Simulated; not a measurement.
# Sr8F15O, r2SCAN: a self-consistent calculation at fixed positions

Program: an electronic-structure code (development build), plane waves with its own PAW datasets. The cell is a crystal's, with a point defect. It was generated, and needn't be a real material.

## Input

Lengths are in Å, energies in eV and positions fractional. Keys for the starting density, mixing and convergence are left out.

```yaml
crystal:
  lattice:
    - [0.0, 5.77649437, 5.77649437]
    - [5.77649437, 0.0, 5.77649437]
    - [5.77649437, 5.77649437, 0.0]
  atoms:
    - { symbol: Sr, position: [0.0, 0.0, 0.0] }
    - { symbol: Sr, position: [0.0, 0.0, 0.5] }
    - { symbol: Sr, position: [0.0, 0.5, 0.0] }
    - { symbol: Sr, position: [0.0, 0.5, 0.5] }
    - { symbol: Sr, position: [0.5, 0.0, 0.0] }
    - { symbol: Sr, position: [0.5, 0.0, 0.5] }
    - { symbol: Sr, position: [0.5, 0.5, 0.0] }
    - { symbol: Sr, position: [0.5, 0.5, 0.5] }
    - { symbol: F, position: [0.125, 0.125, 0.125] }
    - { symbol: F, position: [0.125, 0.125, 0.625] }
    - { symbol: F, position: [0.125, 0.625, 0.125] }
    - { symbol: F, position: [0.125, 0.625, 0.625] }
    - { symbol: F, position: [0.625, 0.125, 0.125] }
    - { symbol: F, position: [0.625, 0.125, 0.625] }
    - { symbol: F, position: [0.625, 0.625, 0.125] }
    - { symbol: F, position: [0.625, 0.625, 0.625] }
    - { symbol: F, position: [0.375, 0.375, 0.375] }
    - { symbol: F, position: [0.375, 0.375, 0.875] }
    - { symbol: F, position: [0.375, 0.875, 0.375] }
    - { symbol: F, position: [0.375, 0.875, 0.875] }
    - { symbol: F, position: [0.875, 0.375, 0.375] }
    - { symbol: F, position: [0.875, 0.375, 0.875] }
    - { symbol: F, position: [0.875, 0.875, 0.375] }
    - { symbol: O, position: [0.875, 0.875, 0.875], spin: 1.0 }
kpoints:
  mp_grid: { grid: [3, 3, 3], shift: [0.0, 0.0, 0.0] }
magnetization:
  spin_polarized: true
scf:
  occupations: { method: fermi_dirac }
hamiltonian:
  pseudopotentials: { kind: paw }
  xc: r2scan
basis:
  ecutwfc: 500
```

## Result

- Free energy: -41207.1346 eV per cell, -1716.9639 eV per atom (its zero depends on the PAW datasets)
- Energy extrapolated to zero smearing: -41207.1344 eV per cell
- Valence electrons: 191
- k-points at the start of the run: 14 (the crystal's symmetry wasn't imposed)
- Spin: collinear
- Total spin moment of the cell: about 1.0 μB

Electrons near each atom are the smooth valence density's integral over a sphere (radii in Å: Sr 1.40, F 0.96, O 0.95). The spheres may overlap, only waves up to 11 Å⁻¹ are summed, and the values aren't ionic charges. The spin moments are the program's own, from other spheres that don't overlap.

| Atom | Electrons | Spin moment, μB |
|---|---|---|
| Sr 1 | 8.06 | 0.00 |
| Sr 2 | 8.06 | 0.00 |
| Sr 3 | 8.06 | 0.00 |
| Sr 4 | 8.05 | 0.00 |
| Sr 5 | 8.06 | 0.00 |
| Sr 6 | 8.05 | 0.00 |
| Sr 7 | 8.05 | 0.00 |
| Sr 8 | 8.05 | 0.00 |
| F 9 | 6.76 | 0.01 |
| F 10 | 6.76 | 0.00 |
| F 11 | 6.76 | 0.00 |
| F 12 | 6.75 | 0.02 |
| F 13 | 6.75 | 0.02 |
| F 14 | 6.76 | 0.00 |
| F 15 | 6.76 | 0.00 |
| F 16 | 6.76 | 0.00 |
| F 17 | 6.76 | 0.00 |
| F 18 | 6.76 | 0.00 |
| F 19 | 6.76 | 0.00 |
| F 20 | 6.76 | 0.00 |
| F 21 | 6.76 | 0.00 |
| F 22 | 6.76 | 0.00 |
| F 23 | 6.76 | 0.00 |
| O 24 | 5.46 | 0.88 |

Long-wave Fourier components of the smooth valence density, as its integral over the cell times exp(-iG·r), in electrons:

| h k l | d, Å | Re | Im |
|---|---|---|---|
| 0 0 1 | 6.670 | -0.73 | -0.73 |
| 0 1 0 | 6.670 | -0.73 | -0.73 |
| 1 0 0 | 6.670 | -0.73 | -0.73 |
| 1 1 1 | 6.670 | 0.73 | -0.73 |
| 0 1 1 | 5.777 | 0.00 | -0.98 |
| 1 0 1 | 5.777 | 0.00 | -1.09 |
| 1 1 0 | 5.777 | 0.00 | -1.09 |
| 0 1 -1 | 4.085 | -1.17 | 0.00 |
| 1 0 -1 | 4.085 | -1.04 | 0.00 |
| 1 1 2 | 4.085 | 1.04 | 0.00 |
| 1 2 1 | 4.085 | 1.04 | 0.00 |
| 1 -1 0 | 4.085 | -1.04 | 0.00 |
| 2 1 1 | 4.085 | 1.17 | 0.00 |
| 0 1 2 | 3.483 | 0.71 | -0.71 |

This state isn't known to be the ground state.
